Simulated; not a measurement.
# F12I4Sn8, r2SCAN: a self-consistent calculation at fixed positions

Program: an electronic-structure code (development build), plane waves with its own PAW datasets. The cell is a slab in vacuum. It was generated, and needn't be a real material.

## Input

Lengths are in Å, energies in eV and positions fractional. Keys for the starting density, mixing and convergence are left out.

```yaml
crystal:
  lattice:
    - [4.4472, 0.0, 0.0]
    - [0.249226, -9.642493, 0.0]
    - [0.0, 0.0, 23.917212]
  atoms:
    - { symbol: F, position: [0.915433, 0.458809, 0.16796] }
    - { symbol: F, position: [0.344547, 0.471177, 0.452923] }
    - { symbol: F, position: [0.431748, 0.950702, 0.215795] }
    - { symbol: F, position: [0.900587, 0.961104, 0.512708] }
    - { symbol: F, position: [0.876126, 0.038884, 0.169596] }
    - { symbol: F, position: [0.431787, 0.01111, 0.469442] }
    - { symbol: F, position: [0.427639, 0.533881, 0.212425] }
    - { symbol: F, position: [0.886113, 0.557348, 0.500337] }
    - { symbol: I, position: [0.894257, 0.75212, 0.057483] }
    - { symbol: I, position: [0.387932, 0.754662, 0.345753] }
    - { symbol: I, position: [0.888317, 0.262554, 0.029342] }
    - { symbol: I, position: [0.315246, 0.261528, 0.336254] }
    - { symbol: F, position: [0.960106, 0.743756, 0.206966] }
    - { symbol: F, position: [0.380335, 0.7591, 0.503135] }
    - { symbol: F, position: [0.407662, 0.23243, 0.156807] }
    - { symbol: F, position: [0.901367, 0.243649, 0.466604] }
    - { symbol: Sn, position: [0.90743, 0.559597, 0.260282] }
    - { symbol: Sn, position: [0.291163, 0.584746, 0.557128] }
    - { symbol: Sn, position: [0.448284, 0.058112, 0.113368] }
    - { symbol: Sn, position: [0.908316, 0.08608, 0.404779] }
    - { symbol: Sn, position: [0.943901, 0.929625, 0.252078] }
    - { symbol: Sn, position: [0.404708, 0.945805, 0.54168] }
    - { symbol: Sn, position: [0.39114, 0.42467, 0.12491] }
    - { symbol: Sn, position: [0.879167, 0.442967, 0.413436] }
kpoints:
  mp_grid: { grid: [4, 2, 1], shift: [0.5, 0.5, 0.0] }
magnetization:
  spin_polarized: false
scf:
  occupations: { method: fermi_dirac }
  lower_state_search: "off"
hamiltonian:
  pseudopotentials: { kind: paw }
  xc: r2scan
basis:
  ecutwfc: 500
```

## Result

- Free energy: -88143.6748 eV per cell, -3672.6531 eV per atom (its zero depends on the PAW datasets)
- Energy extrapolated to zero smearing: -88143.5516 eV per cell
- Valence electrons: 264
- k-points at the start of the run: 4
- Spin: not polarised

Electrons near each atom are the smooth valence density's integral over a sphere (radii in Å: F 0.96, I 1.40, Sn 1.40). The spheres may overlap, only waves up to 11 Å⁻¹ are summed, and the values aren't ionic charges.

| Atom | Electrons |
|---|---|
| F 1 | 6.69 |
| F 2 | 6.68 |
| F 3 | 6.69 |
| F 4 | 6.70 |
| F 5 | 6.70 |
| F 6 | 6.81 |
| F 7 | 6.68 |
| F 8 | 6.68 |
| I 9 | 14.98 |
| I 10 | 15.08 |
| I 11 | 15.04 |
| I 12 | 15.10 |
| F 13 | 6.71 |
| F 14 | 6.75 |
| F 15 | 6.82 |
| F 16 | 6.70 |
| Sn 17 | 11.84 |
| Sn 18 | 11.89 |
| Sn 19 | 12.00 |
| Sn 20 | 11.91 |
| Sn 21 | 11.98 |
| Sn 22 | 12.47 |
| Sn 23 | 12.01 |
| Sn 24 | 11.88 |

Long-wave Fourier components of the smooth valence density, as the integral over the cell of the density times exp(-iG·r), in electrons:

| h k l | d, Å | Re | Im |
|---|---|---|---|
| 0 0 1 | 23.917 | -41.6 | -133 |
| 0 0 2 | 11.959 | 33.2 | -22.5 |
| 0 1 0 | 9.643 | -0.06 | 2.29 |
| 0 1 1 | 8.943 | -5.05 | -14.3 |
| 0 1 -1 | 8.943 | 4.42 | -17.3 |
| 0 0 3 | 7.972 | -42.0 | -22.4 |
| 0 1 2 | 7.506 | 12.3 | -12.5 |
| 0 1 -2 | 7.506 | -5.99 | -5.53 |
| 0 1 3 | 6.144 | -46.1 | -5.59 |
| 0 1 -3 | 6.144 | 35.5 | -8.81 |
| 0 0 4 | 5.979 | 17.9 | -11.8 |
| 0 1 4 | 5.082 | 29.6 | 26.5 |
| 0 1 -4 | 5.082 | -19.6 | 35.9 |
| 0 2 0 | 4.821 | 21.7 | 2.58 |

This state isn't known to be the ground state.
